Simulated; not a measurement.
# Zn12S11, r2SCAN: a self-consistent calculation at fixed positions

Program: an electronic-structure code (development build), plane waves with its own PAW datasets. The cell is a crystal's, with a point defect. It was generated, and needn't be a real material.

## Input

Lengths are in Å, energies in eV and positions fractional. Keys for the starting density, mixing and convergence are left out.

```yaml
crystal:
  lattice:
    - [0.0, 5.47525337, 5.47525337]
    - [5.47525337, 0.0, 5.47525337]
    - [8.21288005, 8.21288005, 0.0]
  atoms:
    - { symbol: Zn, position: [0.0, 0.0, 0.0] }
    - { symbol: Zn, position: [0.0, 0.0, 0.333333333] }
    - { symbol: Zn, position: [0.0, 0.0, 0.666666667] }
    - { symbol: Zn, position: [0.0, 0.5, 0.0] }
    - { symbol: Zn, position: [0.0, 0.5, 0.333333333] }
    - { symbol: Zn, position: [0.0, 0.5, 0.666666667], spin: 0.25 }
    - { symbol: Zn, position: [0.5, 0.0, 0.0] }
    - { symbol: Zn, position: [0.5, 0.0, 0.333333333] }
    - { symbol: Zn, position: [0.5, 0.0, 0.666666667], spin: 0.25 }
    - { symbol: Zn, position: [0.5, 0.5, 0.0], spin: 0.25 }
    - { symbol: Zn, position: [0.5, 0.5, 0.333333333] }
    - { symbol: Zn, position: [0.5, 0.5, 0.666666667], spin: 0.25 }
    - { symbol: S, position: [0.125, 0.125, 0.083333333] }
    - { symbol: S, position: [0.125, 0.125, 0.416666667] }
    - { symbol: S, position: [0.125, 0.125, 0.75] }
    - { symbol: S, position: [0.125, 0.625, 0.083333333] }
    - { symbol: S, position: [0.125, 0.625, 0.416666667] }
    - { symbol: S, position: [0.125, 0.625, 0.75] }
    - { symbol: S, position: [0.625, 0.125, 0.083333333] }
    - { symbol: S, position: [0.625, 0.125, 0.416666667] }
    - { symbol: S, position: [0.625, 0.125, 0.75] }
    - { symbol: S, position: [0.625, 0.625, 0.083333333] }
    - { symbol: S, position: [0.625, 0.625, 0.416666667] }
kpoints:
  mp_grid: { grid: [3, 3, 2], shift: [0.5, 0.5, 0.5] }
magnetization:
  spin_polarized: true
scf:
  occupations: { method: fermi_dirac, width: 0.0607 }
hamiltonian:
  pseudopotentials: { kind: paw }
  xc: r2scan
basis:
  ecutwfc: 500
total_charge: 1
```

## Result

- Free energy: -49896.6117 eV per cell, -2169.4179 eV per atom (its zero depends on the PAW datasets)
- Energy extrapolated to zero smearing: -49896.6008 eV per cell
- Valence electrons: 209
- k-points at the start of the run: 6
- Spin: collinear, with every site's spin moment under 0.01 μB

Electrons near each atom are the smooth valence density's integral over a sphere (radii in Å: Zn 1.40, S 1.32). The spheres may overlap, only waves up to 11 Å⁻¹ are summed, and the values aren't ionic charges.

| Atom | Electrons |
|---|---|
| Zn 1 | 11.35 |
| Zn 2 | 11.35 |
| Zn 3 | 11.35 |
| Zn 4 | 11.35 |
| Zn 5 | 11.35 |
| Zn 6 | 11.16 |
| Zn 7 | 11.35 |
| Zn 8 | 11.35 |
| Zn 9 | 11.16 |
| Zn 10 | 11.16 |
| Zn 11 | 11.34 |
| Zn 12 | 11.16 |
| S 13 | 5.41 |
| S 14 | 5.41 |
| S 15 | 5.39 |
| S 16 | 5.40 |
| S 17 | 5.40 |
| S 18 | 5.39 |
| S 19 | 5.40 |
| S 20 | 5.40 |
| S 21 | 5.39 |
| S 22 | 5.40 |
| S 23 | 5.40 |

Long-wave Fourier components of the smooth valence density, as its integral over the cell times exp(-iG·r), in electrons:

| h k l | d, Å | Re | Im |
|---|---|---|---|
| 0 0 1 | 9.483 | 0.00 | -5.68 |
| 1 1 1 | 6.706 | -5.23 | 0.01 |
| 0 1 0 | 6.322 | 3.69 | -3.65 |
| 1 0 0 | 6.322 | 3.69 | -3.65 |
| 0 1 1 | 6.322 | 3.59 | 3.59 |
| 1 0 1 | 6.322 | 3.59 | 3.59 |
| 1 1 0 | 5.475 | 0.00 | 4.78 |
| 1 1 2 | 5.475 | -0.04 | -4.85 |
| 0 0 2 | 4.742 | 4.60 | 0.05 |
| 0 1 -1 | 4.600 | -3.05 | -3.08 |
| 1 0 -1 | 4.600 | -3.05 | -3.08 |
| 0 1 2 | 4.600 | -3.06 | 3.07 |
| 1 0 2 | 4.600 | -3.06 | 3.07 |
| 1 -1 0 | 3.872 | -3.74 | 0.00 |

This state isn't known to be the ground state.
